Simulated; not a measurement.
# S3, PBE: a self-consistent calculation at fixed positions

Program: an electronic-structure code (development build), plane waves with its own PAW datasets. The cell is a known structure type with other elements put in, then strained and with its atoms displaced. It was generated, and needn't be a real material.

## Input

Lengths are in Å, energies in eV and positions fractional. Keys for the starting density, mixing and convergence are left out.

```yaml
crystal:
  lattice:
    - [1.993117, 3.437773, 0.144862]
    - [-2.033289, 3.460966, 0.117757]
    - [0.031245, 0.174779, 4.619218]
  atoms:
    - { symbol: S, position: [0.011671, 0.227555, 0.654029] }
    - { symbol: S, position: [0.776377, 0.998098, 0.997742] }
    - { symbol: S, position: [0.222182, 0.776288, 0.331822] }
kpoints:
  mp_grid: { grid: [5, 5, 4], shift: [0.5, 0.0, 0.5] }
magnetization:
  spin_polarized: false
scf:
  occupations: { method: fermi_dirac }
  lower_state_search: "off"
hamiltonian:
  pseudopotentials: { kind: paw }
  xc: pbe
basis:
  ecutwfc: 420
```

## Result

- Free energy: -2705.5522 eV per cell, -901.8507 eV per atom (its zero depends on the PAW datasets)
- Energy extrapolated to zero smearing: -2705.5520 eV per cell
- Valence electrons: 18
- k-points at the start of the run: 50
- Spin: not polarised

Electrons near each atom are the smooth valence density's integral over a sphere (radii in Å: S 1.32). The spheres may overlap, only waves up to 11 Å⁻¹ are summed, and the values aren't ionic charges.

| Atom | Electrons |
|---|---|
| S 1 | 5.26 |
| S 2 | 5.24 |
| S 3 | 5.22 |

Long-wave Fourier components of the smooth valence density, as its integral over the cell times exp(-iG·r), in electrons:

| h k l | d, Å | Re | Im |
|---|---|---|---|
| 0 0 1 | 4.609 | -0.24 | -0.13 |
| 0 1 0 | 3.494 | 4.06 | 0.03 |
| 1 0 0 | 3.457 | 4.09 | -0.21 |
| 1 1 0 | 3.442 | 3.73 | 0.00 |
| 1 1 1 | 2.864 | 0.98 | 1.65 |
| 1 0 1 | 2.835 | -2.96 | 4.99 |
| 0 1 1 | 2.820 | 5.68 | 0.17 |
| 0 1 -1 | 2.750 | -1.71 | 0.22 |
| 1 0 -1 | 2.701 | 0.61 | 1.65 |
| 1 1 -1 | 2.663 | -2.38 | 4.74 |
| 0 0 2 | 2.304 | 0.20 | -0.11 |
| 1 -1 0 | 2.013 | -0.51 | 1.14 |
| 1 2 0 | 2.004 | -0.59 | 1.25 |
| 1 1 2 | 1.986 | -1.15 | 1.80 |

This state isn't known to be the ground state.
